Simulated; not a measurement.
# As4Hg2IEr, r2SCAN: a self-consistent calculation at fixed positions

Program: an electronic-structure code (development build), plane waves with its own PAW datasets. The cell is a known structure type with other elements put in, at an estimated volume. It was generated, and needn't be a real material.

## Input

Lengths are in Å, energies in eV and positions fractional. Keys for the starting density, mixing and convergence are left out.

```yaml
crystal:
  lattice:
    - [4.206106, 0.0, 0.0]
    - [0.0, 4.206106, 0.0]
    - [0.0, 0.0, 10.331431]
  atoms:
    - { symbol: As, position: [0.0, 0.5, 0.1395] }
    - { symbol: As, position: [0.5, 0.0, 0.1395] }
    - { symbol: As, position: [0.0, 0.5, 0.8605] }
    - { symbol: As, position: [0.5, 0.0, 0.8605] }
    - { symbol: Hg, position: [0.5, 0.5, 0.258] }
    - { symbol: Hg, position: [0.5, 0.5, 0.742] }
    - { symbol: I, position: [0.0, 0.0, 0.5] }
    - { symbol: Er, position: [0.0, 0.0, 0.0] }
kpoints:
  mp_grid: { grid: [4, 4, 2], shift: [0.5, 0.5, 0.5] }
magnetization:
  spin_polarized: false
scf:
  occupations: { method: fermi_dirac }
  lower_state_search: standard
hamiltonian:
  pseudopotentials: { kind: paw }
  xc: r2scan
basis:
  ecutwfc: 500
```

## Result

- Free energy: -66732.4801 eV per cell, -8341.5600 eV per atom (its zero depends on the PAW datasets)
- Energy extrapolated to zero smearing: -66732.3709 eV per cell
- Valence electrons: 139
- k-points at the start of the run: 3
- Spin: not polarised

Electrons near each atom are the smooth valence density's integral over a sphere (radii in Å: As 1.40, Hg 1.40, I 1.40, Er 1.40). The spheres may overlap, only waves up to 11 Å⁻¹ are summed, and the values aren't ionic charges.

| Atom | Electrons |
|---|---|
| As 1 | 14.49 |
| As 2 | 14.49 |
| As 3 | 14.49 |
| As 4 | 14.49 |
| Hg 5 | 18.93 |
| Hg 6 | 18.93 |
| I 7 | 15.02 |
| Er 8 | 20.93 |

Long-wave Fourier components of the smooth valence density, as its integral over the cell times exp(-iG·r), in electrons:

| h k l | d, Å | Re | Im |
|---|---|---|---|
| 0 0 1 | 10.331 | 39.7 | 0.00 |
| 0 0 2 | 5.166 | -9.72 | 0.00 |
| 0 1 0 | 4.206 | -0.47 | 0.00 |
| 1 0 0 | 4.206 | -0.47 | 0.00 |
| 0 1 1 | 3.896 | 6.12 | 0.00 |
| 0 1 -1 | 3.896 | 6.12 | 0.00 |
| 1 0 1 | 3.896 | 6.12 | 0.00 |
| 1 0 -1 | 3.896 | 6.12 | 0.00 |
| 0 0 3 | 3.444 | -29.4 | 0.00 |
| 0 1 2 | 3.262 | 52.7 | 0.00 |
| 0 1 -2 | 3.262 | 52.7 | 0.00 |
| 1 0 2 | 3.262 | 52.7 | 0.00 |
| 1 0 -2 | 3.262 | 52.7 | 0.00 |
| 1 1 0 | 2.974 | 9.12 | 0.00 |

This state isn't known to be the ground state.
